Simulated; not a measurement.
# NSiOH3, a composed functional: a self-consistent calculation at fixed positions

Program: an electronic-structure code (development build), plane waves with its own PAW datasets. The system is an isolated atom, molecule or cluster in a periodic box.

## Input

Lengths are in Å, energies in eV and positions fractional. Keys for the starting density, mixing and convergence are left out.

```yaml
crystal:
  lattice:
    - [15.273107, 0.0, 0.0]
    - [0.0, 12.362883, 0.0]
    - [0.0, 0.0, 13.194925]
  atoms:
    - { symbol: "N", position: [0.521701641, 0.454410817, 0.578580559] }
    - { symbol: Si, position: [0.44686747, 0.498775156, 0.521702214] }
    - { symbol: O, position: [0.610678486, 0.449781667, 0.534116033] }
    - { symbol: H, position: [0.36407774, 0.50033828, 0.567912333] }
    - { symbol: H, position: [0.457080506, 0.550218333, 0.421419441] }
    - { symbol: H, position: [0.63592226, 0.519564498, 0.55507973] }
kpoints:
  mp_grid: { grid: [1, 1, 1], shift: [0.0, 0.0, 0.0] }
magnetization:
  spin_polarized: false
scf:
  occupations: { method: fixed }
  lower_state_search: "off"
hamiltonian:
  pseudopotentials: { kind: paw }
  xc: { exchange: { pbe: 0.52, b88: 0.48 }, correlation: pbe }
basis:
  ecutwfc: 420
```

## Result

- Free energy: -1632.6988 eV per cell, -272.1165 eV per atom (its zero depends on the PAW datasets)
- Valence electrons: 18
- k-points at the start of the run: 1
- Spin: not polarised

Electrons near each atom are the smooth valence density's integral over a sphere (radii in Å: N 1.02, Si 1.40, O 0.95, H 0.66). The spheres may overlap, only waves up to 11 Å⁻¹ are summed, and the values aren't ionic charges.

| Atom | Electrons |
|---|---|
| N 1 | 5.20 |
| Si 2 | 5.04 |
| O 3 | 5.81 |
| H 4 | 0.76 |
| H 5 | 0.72 |
| H 6 | 1.01 |

Long-wave Fourier components of the smooth valence density, as its integral over the cell times exp(-iG·r), in electrons:

| h k l | d, Å | Re | Im |
|---|---|---|---|
| 1 0 0 | 15.273 | -15.3 | 3.08 |
| 0 0 1 | 13.195 | -16.4 | 4.43 |
| 0 1 0 | 12.363 | -16.8 | -3.02 |
| 1 0 1 | 9.985 | 12.8 | -6.76 |
| 1 0 -1 | 9.985 | 14.9 | 0.82 |
| 1 1 0 | 9.609 | 15.7 | -0.30 |
| 1 -1 0 | 9.609 | 12.8 | -5.39 |
| 0 1 1 | 9.022 | 16.5 | -1.38 |
| 0 1 -1 | 9.022 | 14.1 | 6.91 |
| 1 1 1 | 7.768 | -14.5 | 4.26 |
| 1 1 -1 | 7.768 | -14.1 | -3.40 |
| 1 -1 1 | 7.768 | -9.54 | 8.32 |
| 1 -1 -1 | 7.768 | -13.6 | 1.79 |
| 2 0 0 | 7.637 | 8.78 | -4.56 |

This state isn't known to be the ground state.
